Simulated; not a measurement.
# BRu, PBE with spin-orbit coupling: a self-consistent calculation at fixed positions

Program: an electronic-structure code (development build), plane waves with its own PAW datasets. The cell is a known structure type with other elements put in, at an estimated volume. It was generated, and needn't be a real material.

## Input

Lengths are in Å, energies in eV and positions fractional. Keys for the starting density, mixing and convergence are left out.

```yaml
crystal:
  lattice:
    - [0.0, 1.8888722, 1.8888722]
    - [1.8888722, 0.0, 1.8888722]
    - [1.8888722, 1.8888722, 0.0]
  atoms:
    - { symbol: B, position: [0.5, 0.5, 0.5] }
    - { symbol: Ru, position: [0.0, 0.0, 0.0], spin: 2, spin_axis: [0.70711, 0.70711, 0.0] }
kpoints:
  mp_grid: { grid: [8, 8, 8], shift: [0.0, 0.0, 0.0] }
magnetization:
  noncollinear: true
  spin_orbit: true
scf:
  occupations: { method: fermi_dirac, width: 0.0133 }
hamiltonian:
  pseudopotentials: { kind: paw_fr }
  xc: pbe
basis:
  ecutwfc: 420
```

## Result

- Free energy: -6031.0376 eV per cell, -3015.5188 eV per atom (its zero depends on the PAW datasets)
- Energy extrapolated to zero smearing: -6031.0371 eV per cell
- Valence electrons: 19
- k-points at the start of the run: 95
- Spin: spinor wavefunctions, with every site's spin moment under 0.01 μB

Electrons near each atom are the smooth valence density's integral over a sphere (radii in Å: B 1.15, Ru 1.40). The spheres may overlap, only waves up to 11 Å⁻¹ are summed, and the values aren't ionic charges.

| Atom | Electrons |
|---|---|
| B 1 | 5.10 |
| Ru 2 | 17.58 |

Long-wave Fourier components of the smooth valence density, as its integral over the cell times exp(-iG·r), in electrons:

| h k l | d, Å | Re | Im |
|---|---|---|---|
| 0 0 1 | 2.181 | 5.91 | 0.00 |
| 0 1 0 | 2.181 | 5.91 | 0.00 |
| 1 0 0 | 2.181 | 5.91 | 0.00 |
| 1 1 1 | 2.181 | 5.91 | 0.00 |
| 0 1 1 | 1.889 | 5.74 | 0.00 |
| 1 0 1 | 1.889 | 5.74 | 0.00 |
| 1 1 0 | 1.889 | 5.74 | 0.00 |
| 0 1 -1 | 1.336 | 2.14 | 0.00 |
| 1 0 -1 | 1.336 | 2.14 | 0.00 |
| 1 1 2 | 1.336 | 2.14 | 0.00 |
| 1 2 1 | 1.336 | 2.14 | 0.00 |
| 1 -1 0 | 1.336 | 2.14 | 0.00 |
| 2 1 1 | 1.336 | 2.14 | 0.00 |
| 0 1 2 | 1.139 | 1.15 | 0.00 |

This state isn't known to be the ground state.
